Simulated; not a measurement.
# Cs2Gd2Mn2Se6, PBE: a self-consistent calculation at fixed positions

Program: an electronic-structure code (development build), plane waves with its own PAW datasets. The cell is strained, with displaced atoms. It was generated, and needn't be a real material.

## Input

Lengths are in Å, energies in eV and positions fractional. Keys for the starting density, mixing and convergence are left out.

```yaml
crystal:
  lattice:
    - [4.174869, 0.035862, -0.03255]
    - [2.020711, -8.127299, 0.129343]
    - [0.085597, 0.205811, -11.450598]
  atoms:
    - { symbol: Cs, position: [0.719727, 0.513076, 0.74296] }
    - { symbol: Cs, position: [0.243593, 0.494985, 0.245933] }
    - { symbol: Gd, position: [0.010467, 0.002597, 0.001437] }
    - { symbol: Gd, position: [0.96691, 0.011125, 0.492604] }
    - { symbol: Mn, position: [0.474167, 0.070247, 0.748133] }
    - { symbol: Mn, position: [0.560557, 0.916064, 0.248836] }
    - { symbol: Se, position: [0.395905, 0.23368, 0.936975] }
    - { symbol: Se, position: [0.634423, 0.749351, 0.434862] }
    - { symbol: Se, position: [0.63493, 0.76113, 0.054258] }
    - { symbol: Se, position: [0.37914, 0.237901, 0.554572] }
    - { symbol: Se, position: [0.052185, 0.889937, 0.752295] }
    - { symbol: Se, position: [0.959582, 0.121585, 0.249257] }
kpoints:
  mp_grid: { grid: [5, 3, 2], shift: [0.5, 0.0, 0.5] }
magnetization:
  spin_polarized: false
scf:
  occupations: { method: fermi_dirac }
  lower_state_search: "off"
hamiltonian:
  pseudopotentials: { kind: paw }
  xc: pbe
basis:
  ecutwfc: 420
```

## Result

- Free energy: -70615.4106 eV per cell, -5884.6175 eV per atom (its zero depends on the PAW datasets)
- Energy extrapolated to zero smearing: -70614.3996 eV per cell
- Valence electrons: 180
- k-points at the start of the run: 15
- Spin: not polarised

Electrons near each atom are the smooth valence density's integral over a sphere (radii in Å: Cs 1.40, Gd 1.40, Mn 1.40, Se 1.40). The spheres may overlap, only waves up to 11 Å⁻¹ are summed, and the values aren't ionic charges.

| Atom | Electrons |
|---|---|
| Cs 1 | 6.69 |
| Cs 2 | 6.70 |
| Gd 3 | 15.78 |
| Gd 4 | 15.77 |
| Mn 5 | 14.20 |
| Mn 6 | 14.13 |
| Se 7 | 15.03 |
| Se 8 | 14.99 |
| Se 9 | 15.02 |
| Se 10 | 15.03 |
| Se 11 | 15.02 |
| Se 12 | 14.99 |

Long-wave Fourier components of the smooth valence density, as its integral over the cell times exp(-iG·r), in electrons:

| h k l | d, Å | Re | Im |
|---|---|---|---|
| 0 0 1 | 11.444 | 0.18 | -1.14 |
| 0 1 0 | 8.140 | 69.0 | -0.68 |
| 0 1 -1 | 6.748 | -12.1 | 0.61 |
| 0 1 1 | 6.524 | 15.5 | 2.71 |
| 0 0 2 | 5.722 | 4.17 | 2.57 |
| 0 1 -2 | 4.762 | -0.68 | -3.18 |
| 0 1 2 | 4.605 | -2.19 | -0.58 |
| 0 2 0 | 4.070 | 0.82 | -4.64 |
| 1 0 0 | 4.059 | -10.2 | 5.96 |
| 1 1 0 | 4.027 | -12.6 | 2.20 |
| 0 2 -1 | 3.879 | 2.69 | -0.07 |
| 1 0 1 | 3.854 | 17.2 | -5.86 |
| 0 0 3 | 3.815 | 0.32 | -2.17 |
| 1 1 1 | 3.806 | -18.4 | 0.31 |

This state isn't known to be the ground state.
